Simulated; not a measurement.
# Fe2Li2Se2, PBE: a self-consistent calculation at fixed positions

Program: an electronic-structure code (development build), plane waves with its own PAW datasets. The cell is a known structure type with other elements put in, at an estimated volume. It was generated, and needn't be a real material.

## Input

Lengths are in Å, energies in eV and positions fractional. Keys for the starting density, mixing and convergence are left out.

```yaml
crystal:
  lattice:
    - [3.981969, 0.0, 0.0]
    - [0.0, 3.981969, 0.0]
    - [0.0, 0.0, 6.497806]
  atoms:
    - { symbol: Fe, position: [0.0, 0.0, 0.0] }
    - { symbol: Fe, position: [0.5, 0.5, 0.0] }
    - { symbol: Li, position: [0.5, 0.0, 0.76] }
    - { symbol: Li, position: [0.0, 0.5, 0.24] }
    - { symbol: Se, position: [0.5, 0.0, 0.24] }
    - { symbol: Se, position: [0.0, 0.5, 0.76] }
kpoints:
  mp_grid: { grid: [5, 5, 3], shift: [0.0, 0.0, 0.5] }
magnetization:
  spin_polarized: false
scf:
  occupations: { method: fermi_dirac }
  lower_state_search: "off"
hamiltonian:
  pseudopotentials: { kind: paw }
  xc: pbe
basis:
  ecutwfc: 420
```

## Result

- Free energy: -20310.0940 eV per cell, -3385.0157 eV per atom (its zero depends on the PAW datasets)
- Energy extrapolated to zero smearing: -20309.9856 eV per cell
- Valence electrons: 70
- k-points at the start of the run: 12
- Spin: not polarised

Electrons near each atom are the smooth valence density's integral over a sphere (radii in Å: Fe 1.40, Li 1.40, Se 1.40). The spheres may overlap, only waves up to 11 Å⁻¹ are summed, and the values aren't ionic charges.

| Atom | Electrons |
|---|---|
| Fe 1 | 15.75 |
| Fe 2 | 15.75 |
| Li 3 | 2.88 |
| Li 4 | 2.88 |
| Se 5 | 15.09 |
| Se 6 | 15.09 |

Long-wave Fourier components of the smooth valence density, as its integral over the cell times exp(-iG·r), in electrons:

| h k l | d, Å | Re | Im |
|---|---|---|---|
| 0 0 1 | 6.498 | 31.8 | 0.00 |
| 0 1 1 | 3.395 | 0.00 | -19.4 |
| 0 1 -1 | 3.395 | 0.00 | 19.4 |
| 1 0 1 | 3.395 | 0.00 | 19.4 |
| 1 0 -1 | 3.395 | 0.00 | -19.4 |
| 0 0 2 | 3.249 | -2.50 | 0.00 |
| 1 1 0 | 2.816 | -2.28 | 0.00 |
| 1 -1 0 | 2.816 | -2.28 | 0.00 |
| 1 1 1 | 2.583 | 19.4 | 0.00 |
| 1 1 -1 | 2.583 | 19.4 | 0.00 |
| 1 -1 1 | 2.583 | 19.4 | 0.00 |
| 1 -1 -1 | 2.583 | 19.4 | 0.00 |
| 0 1 2 | 2.517 | 0.00 | -1.78 |
| 0 1 -2 | 2.517 | 0.00 | 1.78 |

This state isn't known to be the ground state.
